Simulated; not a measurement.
# Sr2H2IBr, r2SCAN: a self-consistent calculation at fixed positions

Program: an electronic-structure code (development build), plane waves with its own PAW datasets. The cell is a crystal's, with a point defect. It was generated, and needn't be a real material.

## Input

Lengths are in Å, energies in eV and positions fractional. Keys for the starting density, mixing and convergence are left out.

```yaml
crystal:
  lattice:
    - [4.216603, 0.00574, 0.003647]
    - [0.00574, 4.180107, -0.005808]
    - [0.007051, -0.011229, 8.024456]
  atoms:
    - { symbol: Sr, position: [0.001346, 0.512675, 0.213459] }
    - { symbol: Sr, position: [0.486494, 0.999616, 0.782997] }
    - { symbol: H, position: [0.980981, 0.98945, 0.020884] }
    - { symbol: H, position: [0.521009, 0.501106, 0.995923] }
    - { symbol: I, position: [0.047919, 0.510956, 0.683799] }
    - { symbol: Br, position: [0.541638, 0.013328, 0.297056] }
kpoints:
  mp_grid: { grid: [4, 4, 3], shift: [0.5, 0.0, 0.0] }
magnetization:
  spin_polarized: false
scf:
  occupations: { method: fermi_dirac }
  lower_state_search: "off"
hamiltonian:
  pseudopotentials: { kind: paw }
  xc: r2scan
basis:
  ecutwfc: 500
```

## Result

- Free energy: -17470.2139 eV per cell, -2911.7023 eV per atom (its zero depends on the PAW datasets)
- Energy extrapolated to zero smearing: -17470.2139 eV per cell
- Valence electrons: 46
- k-points at the start of the run: 24
- Spin: not polarised

Electrons near each atom are the smooth valence density's integral over a sphere (radii in Å: Sr 1.40, H 0.66, I 1.40, Br 1.40). The spheres may overlap, only waves up to 11 Å⁻¹ are summed, and the values aren't ionic charges.

| Atom | Electrons |
|---|---|
| Sr 1 | 8.00 |
| Sr 2 | 8.08 |
| H 3 | 0.62 |
| H 4 | 0.62 |
| I 5 | 15.28 |
| Br 6 | 6.19 |

Long-wave Fourier components of the smooth valence density, as its integral over the cell times exp(-iG·r), in electrons:

| h k l | d, Å | Re | Im |
|---|---|---|---|
| 0 0 1 | 8.024 | -2.24 | 8.28 |
| 1 0 0 | 4.217 | 7.86 | -2.99 |
| 0 1 0 | 4.180 | -8.20 | 1.09 |
| 0 0 2 | 4.012 | -21.1 | -7.23 |
| 1 0 1 | 3.735 | 1.37 | 4.06 |
| 1 0 -1 | 3.730 | -8.07 | -1.55 |
| 0 1 -1 | 3.712 | 4.15 | 3.64 |
| 0 1 1 | 3.703 | 2.87 | -3.74 |
| 1 1 0 | 2.973 | -19.5 | 4.65 |
| 1 -1 0 | 2.965 | -20.0 | 2.06 |
| 1 0 2 | 2.909 | -6.56 | -10.5 |
| 1 0 -2 | 2.904 | -1.66 | 14.4 |
| 0 1 -2 | 2.899 | 3.44 | -12.8 |
| 0 1 2 | 2.891 | 5.04 | 11.7 |

This state isn't known to be the ground state.
